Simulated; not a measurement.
# HgS3Cl2, PBE: a self-consistent calculation at fixed positions

Program: an electronic-structure code (development build), plane waves with its own PAW datasets. The system is an isolated atom, molecule or cluster in a periodic box.

## Input

Lengths are in Å, energies in eV and positions fractional. Keys for the starting density, mixing and convergence are left out.

```yaml
crystal:
  lattice:
    - [10.644873, 0.0, 0.0]
    - [0.0, 11.414213, 0.0]
    - [0.0, 0.0, 10.604364]
  atoms:
    - { symbol: Hg, position: [0.508513514, 0.499383475, 0.532334367] }
    - { symbol: S, position: [0.340762532, 0.422254328, 0.602350822] }
    - { symbol: S, position: [0.534685818, 0.55984871, 0.342064254] }
    - { symbol: S, position: [0.659237468, 0.516914256, 0.657935746] }
    - { symbol: Cl, position: [0.579917367, 0.317794492, 0.475866256] }
    - { symbol: Cl, position: [0.439768363, 0.682205508, 0.590322186] }
kpoints:
  mp_grid: { grid: [1, 1, 1], shift: [0.0, 0.0, 0.0] }
magnetization:
  spin_polarized: false
scf:
  occupations: { method: fermi_dirac }
  lower_state_search: "off"
hamiltonian:
  pseudopotentials: { kind: paw }
  xc: pbe
basis:
  ecutwfc: 420
```

## Result

- Free energy: -18669.2555 eV per cell, -3111.5426 eV per atom (its zero depends on the PAW datasets)
- Energy extrapolated to zero smearing: -18669.0022 eV per cell
- Valence electrons: 52
- k-points at the start of the run: 1
- Spin: not polarised

Electrons near each atom are the smooth valence density's integral over a sphere (radii in Å: Hg 1.40, S 1.32, Cl 1.28). The spheres may overlap, only waves up to 11 Å⁻¹ are summed, and the values aren't ionic charges.

| Atom | Electrons |
|---|---|
| Hg 1 | 19.54 |
| S 2 | 5.27 |
| S 3 | 5.23 |
| S 4 | 5.33 |
| Cl 5 | 6.15 |
| Cl 6 | 6.15 |

Long-wave Fourier components of the smooth valence density, as its integral over the cell times exp(-iG·r), in electrons:

| h k l | d, Å | Re | Im |
|---|---|---|---|
| 0 1 0 | 11.414 | -40.5 | -0.05 |
| 1 0 0 | 10.645 | -42.5 | 2.97 |
| 0 0 1 | 10.604 | -41.4 | 9.75 |
| 1 1 0 | 7.785 | 35.1 | -3.90 |
| 1 -1 0 | 7.785 | 31.2 | -1.74 |
| 0 1 1 | 7.769 | 30.6 | -6.25 |
| 0 1 -1 | 7.769 | 33.3 | 9.27 |
| 1 0 1 | 7.513 | 36.1 | -7.25 |
| 1 0 -1 | 7.513 | 33.3 | 4.27 |
| 1 1 1 | 6.275 | -27.9 | 4.63 |
| 1 1 -1 | 6.275 | -30.6 | -3.00 |
| 1 -1 1 | 6.275 | -26.2 | 6.44 |
| 1 -1 -1 | 6.275 | -23.2 | -3.24 |
| 0 2 0 | 5.707 | 20.1 | -0.17 |

This state isn't known to be the ground state.
